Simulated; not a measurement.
# N4Al8C3, PBE: a self-consistent calculation at fixed positions

Program: an electronic-structure code (development build), plane waves with its own PAW datasets. The cell is strained, with displaced atoms. It was generated, and needn't be a real material.

## Input

Lengths are in Å, energies in eV and positions fractional. Keys for the starting density, mixing and convergence are left out.

```yaml
crystal:
  lattice:
    - [3.124882, -0.010279, 0.010839]
    - [-1.571343, 2.721248, 0.001226]
    - [0.067899, -1.766865, 17.855325]
  atoms:
    - { symbol: "N", position: [0.081608, 0.15752, 0.303784] }
    - { symbol: "N", position: [0.926758, 0.831995, 0.694697] }
    - { symbol: Al, position: [0.149761, 0.293846, 0.450088] }
    - { symbol: Al, position: [0.917069, 0.710463, 0.555215] }
    - { symbol: "N", position: [0.74589, 0.425075, 0.163376] }
    - { symbol: "N", position: [0.275378, 0.556982, 0.8398] }
    - { symbol: Al, position: [0.784078, 0.574155, 0.336398] }
    - { symbol: Al, position: [0.290646, 0.467532, 0.674459] }
    - { symbol: C, position: [0.856736, 0.642308, 0.440374] }
    - { symbol: C, position: [0.221163, 0.410363, 0.570417] }
    - { symbol: Al, position: [0.718473, 0.389245, 0.056566] }
    - { symbol: Al, position: [0.278403, 0.614292, 0.943865] }
    - { symbol: Al, position: [0.009119, 0.119318, 0.183115] }
    - { symbol: Al, position: [0.913472, 0.851309, 0.805078] }
    - { symbol: C, position: [0.056435, 0.045468, 0.994026] }
kpoints:
  mp_grid: { grid: [7, 7, 1], shift: [0.5, 0.0, 0.5] }
magnetization:
  spin_polarized: false
scf:
  occupations: { method: methfessel_paxton, width: 0.0368 }
  lower_state_search: "off"
hamiltonian:
  pseudopotentials: { kind: paw }
  xc: pbe
basis:
  ecutwfc: 420
```

## Result

- Free energy: -6593.5857 eV per cell, -439.5724 eV per atom (its zero depends on the PAW datasets)
- Energy extrapolated to zero smearing: -6593.5856 eV per cell
- Valence electrons: 56
- k-points at the start of the run: 25
- Spin: not polarised

Electrons near each atom are the smooth valence density's integral over a sphere (radii in Å: N 1.02, Al 1.40, C 1.06). The spheres may overlap, only waves up to 11 Å⁻¹ are summed, and the values aren't ionic charges.

| Atom | Electrons |
|---|---|
| N 1 | 5.09 |
| N 2 | 5.22 |
| Al 3 | 3.90 |
| Al 4 | 3.93 |
| N 5 | 5.23 |
| N 6 | 5.16 |
| Al 7 | 3.67 |
| Al 8 | 3.96 |
| C 9 | 4.46 |
| C 10 | 4.41 |
| Al 11 | 2.88 |
| Al 12 | 3.28 |
| Al 13 | 3.64 |
| Al 14 | 3.26 |
| C 15 | 4.10 |

Long-wave Fourier components of the smooth valence density, as its integral over the cell times exp(-iG·r), in electrons:

| h k l | d, Å | Re | Im |
|---|---|---|---|
| 0 0 1 | 17.859 | -2.22 | 0.57 |
| 0 0 2 | 8.930 | -1.11 | -0.25 |
| 0 0 3 | 5.953 | 0.06 | 0.44 |
| 0 0 4 | 4.465 | -0.58 | 0.84 |
| 0 0 5 | 3.572 | 1.10 | 0.15 |
| 0 0 6 | 2.977 | 9.31 | 1.13 |
| 1 -1 0 | 2.712 | 7.84 | -0.34 |
| 0 1 -1 | 2.712 | 8.05 | -0.93 |
| 0 1 0 | 2.704 | -4.70 | -0.13 |
| 1 -1 1 | 2.704 | -6.60 | 1.33 |
| 1 0 0 | 2.699 | 10.1 | -1.33 |
| 1 0 -1 | 2.685 | -7.03 | 0.38 |
| 1 -1 -1 | 2.660 | 1.64 | -0.45 |
| 0 1 -2 | 2.659 | 0.68 | -0.65 |

This state isn't known to be the ground state.
